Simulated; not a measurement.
# Bi2Ni2O10P2, PBE: a self-consistent calculation at fixed positions

Program: an electronic-structure code (development build), plane waves with its own PAW datasets. The cell is disordered. It was generated, and needn't be a real material.

## Input

Lengths are in Å, energies in eV and positions fractional. Keys for the starting density, mixing and convergence are left out.

```yaml
crystal:
  lattice:
    - [5.961339, -1.130906, 0.137495]
    - [0.322604, 5.606037, -0.750308]
    - [0.0168, 0.083896, 6.541575]
  atoms:
    - { symbol: Bi, position: [0.352299, 0.729793, 0.744843] }
    - { symbol: Bi, position: [0.413687, 0.167686, 0.046858] }
    - { symbol: Ni, position: [0.815236, 0.720728, 0.859748] }
    - { symbol: Ni, position: [0.076612, 0.455166, 0.035861] }
    - { symbol: O, position: [0.727372, 0.480784, 0.196304] }
    - { symbol: O, position: [0.07993, 0.061122, 0.795532] }
    - { symbol: P, position: [0.071869, 0.856371, 0.29548] }
    - { symbol: P, position: [0.294617, 0.384298, 0.423207] }
    - { symbol: O, position: [0.611229, 0.341443, 0.730353] }
    - { symbol: O, position: [0.643862, 0.987381, 0.286884] }
    - { symbol: O, position: [0.801938, 0.13179, 0.938895] }
    - { symbol: O, position: [0.950655, 0.222662, 0.310757] }
    - { symbol: O, position: [0.458857, 0.082614, 0.532097] }
    - { symbol: O, position: [0.602619, 0.688427, 0.418226] }
    - { symbol: O, position: [0.826911, 0.008533, 0.534824] }
    - { symbol: O, position: [0.993433, 0.573113, 0.543286] }
kpoints:
  mp_grid: { grid: [3, 3, 3], shift: [0.0, 0.5, 0.5] }
magnetization:
  spin_polarized: false
scf:
  occupations: { method: fermi_dirac }
  lower_state_search: "off"
hamiltonian:
  pseudopotentials: { kind: paw }
  xc: pbe
basis:
  ecutwfc: 420
```

## Result

- Free energy: -43618.8433 eV per cell, -2726.1777 eV per atom (its zero depends on the PAW datasets)
- Energy extrapolated to zero smearing: -43618.5630 eV per cell
- Valence electrons: 136
- k-points at the start of the run: 14
- Spin: not polarised

Electrons near each atom are the smooth valence density's integral over a sphere (radii in Å: Bi 1.40, Ni 1.38, O 0.95, P 1.39). The spheres may overlap, only waves up to 11 Å⁻¹ are summed, and the values aren't ionic charges.

| Atom | Electrons |
|---|---|
| Bi 1 | 12.64 |
| Bi 2 | 12.66 |
| Ni 3 | 16.92 |
| Ni 4 | 17.16 |
| O 5 | 5.27 |
| O 6 | 5.31 |
| P 7 | 3.81 |
| P 8 | 4.06 |
| O 9 | 5.27 |
| O 10 | 5.24 |
| O 11 | 5.30 |
| O 12 | 5.28 |
| O 13 | 5.28 |
| O 14 | 5.25 |
| O 15 | 5.18 |
| O 16 | 5.32 |

Long-wave Fourier components of the smooth valence density, as the integral over the cell of the density times exp(-iG·r), in electrons:

| h k l | d, Å | Re | Im |
|---|---|---|---|
| 0 0 1 | 6.495 | 17.4 | 10.9 |
| 1 0 0 | 6.016 | 7.51 | 10.9 |
| 0 1 0 | 5.577 | -4.90 | 1.46 |
| 0 1 -1 | 4.501 | 8.51 | -9.68 |
| 1 0 1 | 4.430 | 11.9 | -3.54 |
| 1 0 -1 | 4.398 | 11.8 | -1.70 |
| 1 -1 0 | 4.383 | -5.82 | 1.71 |
| 0 1 1 | 4.005 | -30.0 | -6.05 |
| 1 1 0 | 3.849 | -23.3 | 6.33 |
| 1 -1 1 | 3.810 | 4.72 | 0.37 |
| 1 -1 -1 | 3.479 | -8.75 | -11.8 |
| 1 1 -1 | 3.428 | -16.4 | -4.68 |
| 0 0 2 | 3.248 | 6.67 | 9.36 |
| 1 1 1 | 3.205 | -19.4 | 12.5 |

This state isn't known to be the ground state. Spin polarisation was switched off, and a magnetic state may lie much lower.
